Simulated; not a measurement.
# Al2K2F8, PBE: a self-consistent calculation at fixed positions

Program: an electronic-structure code (development build), plane waves with its own PAW datasets. The cell is a slab in vacuum. It was generated, and needn't be a real material.

## Input

Lengths are in Å, energies in eV and positions fractional. Keys for the starting density, mixing and convergence are left out.

```yaml
crystal:
  lattice:
    - [5.071702, 0.0, 0.0]
    - [-0.052137, -6.372035, 0.0]
    - [0.0, 0.0, 21.26450179]
  atoms:
    - { symbol: Al, position: [0.008033, 0.040906, 0.59414392] }
    - { symbol: Al, position: [0.533143, 0.0062, 0.47570449] }
    - { symbol: K, position: [0.552113, 0.553681, 0.59887614] }
    - { symbol: K, position: [0.012622, 0.502968, 0.4800216] }
    - { symbol: F, position: [0.304801, 0.007119, 0.39972721] }
    - { symbol: F, position: [0.813067, 0.997238, 0.41964349] }
    - { symbol: F, position: [0.724404, 0.018205, 0.54265948] }
    - { symbol: F, position: [0.229171, 0.045694, 0.52243551] }
    - { symbol: F, position: [0.036668, 0.323398, 0.60027279] }
    - { symbol: F, position: [0.525999, 0.73982, 0.47702221] }
    - { symbol: F, position: [0.060403, 0.786223, 0.59724563] }
    - { symbol: F, position: [0.53662, 0.313724, 0.4831255] }
kpoints:
  mp_grid: { grid: [4, 3, 1], shift: [0.5, 0.0, 0.0] }
magnetization:
  spin_polarized: false
scf:
  occupations: { method: gaussian, width: 0.0642 }
  lower_state_search: "off"
hamiltonian:
  pseudopotentials: { kind: paw }
  xc: pbe
efield:
  axis: 3
  dipole_correction: true
  amplitude: 0.169
basis:
  ecutwfc: 420
```

## Result

- Free energy: -10628.2354 eV per cell, -885.6863 eV per atom (its zero depends on the PAW datasets)
- Energy extrapolated to zero smearing: -10628.2224 eV per cell
- Valence electrons: 80
- k-points at the start of the run: 6
- Spin: not polarised

Electrons near each atom are the smooth valence density's integral over a sphere (radii in Å: Al 1.40, K 1.40, F 0.96). The spheres may overlap, only waves up to 11 Å⁻¹ are summed, and the values aren't ionic charges.

| Atom | Electrons |
|---|---|
| Al 1 | 3.95 |
| Al 2 | 4.45 |
| K 3 | 7.79 |
| K 4 | 7.79 |
| F 5 | 6.56 |
| F 6 | 6.63 |
| F 7 | 6.83 |
| F 8 | 6.78 |
| F 9 | 6.71 |
| F 10 | 6.78 |
| F 11 | 6.77 |
| F 12 | 6.71 |

Long-wave Fourier components of the smooth valence density, as the integral over the cell of the density times exp(-iG·r), in electrons:

| h k l | d, Å | Re | Im |
|---|---|---|---|
| 0 0 1 | 21.265 | -71.8 | 6.59 |
| 0 0 2 | 10.632 | 50.4 | -9.74 |
| 0 0 3 | 7.088 | -24.3 | 7.99 |
| 0 1 0 | 6.372 | 11.0 | 0.26 |
| 0 1 1 | 6.104 | -10.6 | -7.58 |
| 0 1 -1 | 6.104 | -9.13 | 7.76 |
| 0 1 2 | 5.466 | 7.70 | 10.3 |
| 0 1 -2 | 5.466 | 5.77 | -12.4 |
| 0 0 4 | 5.316 | 2.48 | -2.41 |
| 1 0 0 | 5.072 | 0.02 | 0.39 |
| 1 0 1 | 4.933 | 0.97 | 4.16 |
| 1 0 -1 | 4.933 | 1.30 | -6.06 |
| 0 1 3 | 4.739 | -2.94 | -6.64 |
| 0 1 -3 | 4.739 | -2.07 | 11.1 |

This state isn't known to be the ground state.
